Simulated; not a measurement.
# Os4Si4Sm2, revPBE: a self-consistent calculation at fixed positions

Program: an electronic-structure code (development build), plane waves with its own PAW datasets. The cell is strained, with displaced atoms. It was generated, and needn't be a real material.

## Input

Lengths are in Å, energies in eV and positions fractional. Keys for the starting density, mixing and convergence are left out.

```yaml
crystal:
  lattice:
    - [-2.056614, 6.170767, 4.86344]
    - [4.113525, 0.000271, -0.000219]
    - [2.057156, 2.056868, -4.863141]
  atoms:
    - { symbol: Os, position: [0.366884, 0.245798, 0.879529] }
    - { symbol: Os, position: [0.852656, 0.299693, 0.311303] }
    - { symbol: Os, position: [0.132016, 0.722463, 0.603027] }
    - { symbol: Os, position: [0.623256, 0.744217, 0.113652] }
    - { symbol: Si, position: [0.148813, 0.314566, 0.424081] }
    - { symbol: Si, position: [0.713433, 0.396866, 0.94075] }
    - { symbol: Si, position: [0.304434, 0.640111, 0.054264] }
    - { symbol: Si, position: [0.815718, 0.579858, 0.571224] }
    - { symbol: Sm, position: [0.993514, 0.983583, 0.984924] }
    - { symbol: Sm, position: [0.474838, 0.028463, 0.508199] }
kpoints:
  mp_grid: { grid: [3, 5, 4], shift: [0.5, 0.5, 0.0] }
magnetization:
  spin_polarized: false
scf:
  occupations: { method: fermi_dirac }
  lower_state_search: "off"
hamiltonian:
  pseudopotentials: { kind: paw }
  xc: revpbe
basis:
  ecutwfc: 420
```

## Result

- Free energy: -64626.0042 eV per cell, -6462.6004 eV per atom (its zero depends on the PAW datasets)
- Energy extrapolated to zero smearing: -64625.3041 eV per cell
- Valence electrons: 112
- k-points at the start of the run: 31
- Spin: not polarised

Electrons near each atom are the smooth valence density's integral over a sphere (radii in Å: Os 1.40, Si 1.40, Sm 1.40). The spheres may overlap, only waves up to 11 Å⁻¹ are summed, and the values aren't ionic charges.

| Atom | Electrons |
|---|---|
| Os 1 | 15.08 |
| Os 2 | 15.58 |
| Os 3 | 15.29 |
| Os 4 | 15.11 |
| Si 5 | 4.38 |
| Si 6 | 4.90 |
| Si 7 | 4.11 |
| Si 8 | 3.99 |
| Sm 9 | 13.83 |
| Sm 10 | 13.78 |

Long-wave Fourier components of the smooth valence density, as the integral over the cell of the density times exp(-iG·r), in electrons:

| h k l | d, Å | Re | Im |
|---|---|---|---|
| 1 0 0 | 7.578 | 0.03 | -0.92 |
| 0 0 1 | 5.093 | 4.26 | -2.00 |
| 1 0 -1 | 4.863 | -26.2 | 7.26 |
| 2 0 0 | 3.789 | 10.7 | 3.66 |
| 1 -1 -1 | 3.789 | 21.2 | 2.09 |
| 1 0 1 | 3.789 | 19.8 | 3.79 |
| 0 1 0 | 3.788 | 10.5 | -0.95 |
| 0 1 1 | 3.615 | 0.58 | 2.93 |
| 1 -1 0 | 3.615 | -3.74 | -6.71 |
| 2 0 -1 | 3.517 | -0.26 | 0.29 |
| 2 -1 -1 | 3.200 | 3.14 | -7.54 |
| 1 1 0 | 3.200 | -2.57 | -1.21 |
| 1 1 1 | 2.909 | -14.6 | -3.93 |
| 2 -1 0 | 2.909 | -13.8 | 0.33 |

This state isn't known to be the ground state. Spin polarisation was switched off, and a magnetic state may lie much lower.
